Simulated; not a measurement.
# Cl6Pr2, r2SCAN +U: a self-consistent calculation at fixed positions

Program: an electronic-structure code (development build), plane waves with its own PAW datasets. The cell is a slab in vacuum. It was generated, and needn't be a real material.

## Input

Lengths are in Å, energies in eV and positions fractional. Keys for the starting density, mixing and convergence are left out.

```yaml
crystal:
  lattice:
    - [4.183764, 0.0, 0.0]
    - [0.205158, 7.553536, 0.0]
    - [0.0, 0.0, 19.419285]
  atoms:
    - { symbol: Cl, position: [0.32704, 0.638151, 0.213436] }
    - { symbol: Cl, position: [0.819529, 0.380514, 0.301312] }
    - { symbol: Cl, position: [0.213914, 0.984231, 0.264996] }
    - { symbol: Cl, position: [0.76602, 0.938546, 0.140662] }
    - { symbol: Cl, position: [0.208938, 0.129066, 0.042642] }
    - { symbol: Cl, position: [0.778844, 0.494744, 0.068989] }
    - { symbol: Pr, position: [0.29799, 0.717972, 0.06958], spin: 2.0 }
    - { symbol: Pr, position: [0.755886, 0.775519, 0.286605], spin: 2.0 }
kpoints:
  mp_grid: { grid: [4, 3, 1], shift: [0.0, 0.5, 0.0] }
magnetization:
  spin_polarized: true
scf:
  occupations: { method: gaussian, width: 0.0146 }
hamiltonian:
  pseudopotentials: { kind: paw }
  xc: r2scan
  hubbard:
    projectors: all-electron-ortho-atomic
    sites: [{ species: Pr, l: f, u_eff: 2.1 }]
basis:
  ecutwfc: 500
```

## Result

- Free energy: -20413.4769 eV per cell, -2551.6846 eV per atom (its zero depends on the PAW datasets)
- Energy extrapolated to zero smearing: -20413.4769 eV per cell
- Valence electrons: 68
- k-points at the start of the run: 7
- Spin: collinear
- Total spin moment of the cell: about 4.0 μB

Electrons near each atom are the smooth valence density's integral over a sphere (radii in Å: Cl 1.28, Pr 1.40). The spheres may overlap, only waves up to 11 Å⁻¹ are summed, and the values aren't ionic charges. The spin moments are the program's own, from other spheres that don't overlap.

| Atom | Electrons | Spin moment, μB |
|---|---|---|
| Cl 1 | 6.35 | -0.02 |
| Cl 2 | 6.15 | -0.03 |
| Cl 3 | 6.31 | -0.03 |
| Cl 4 | 6.20 | -0.03 |
| Cl 5 | 6.14 | -0.07 |
| Cl 6 | 6.26 | -0.02 |
| Pr 7 | 10.24 | 2.02 |
| Pr 8 | 10.36 | 1.97 |

Long-wave Fourier components of the smooth valence density, as its integral over the cell times exp(-iG·r), in electrons:

| h k l | d, Å | Re | Im |
|---|---|---|---|
| 0 0 1 | 19.419 | 24.7 | -47.9 |
| 0 0 2 | 9.710 | -12.1 | -16.5 |
| 0 1 0 | 7.553 | 1.09 | 19.3 |
| 0 1 1 | 7.040 | 16.2 | 4.68 |
| 0 1 -1 | 7.040 | -15.9 | 7.72 |
| 0 0 3 | 6.473 | 12.5 | -1.02 |
| 0 1 2 | 5.962 | 4.95 | -9.25 |
| 0 1 -2 | 5.962 | -10.3 | -7.70 |
| 0 1 3 | 4.915 | -4.51 | 0.32 |
| 0 1 -3 | 4.915 | -0.30 | -5.98 |
| 0 0 4 | 4.855 | 10.5 | -26.9 |
| 1 0 0 | 4.182 | 1.55 | 0.67 |
| 1 0 1 | 4.088 | 3.06 | -8.71 |
| 1 0 -1 | 4.088 | -5.35 | -6.26 |

This state isn't known to be the ground state. An open f shell has many self-consistent states, and a run often ends in a higher one.
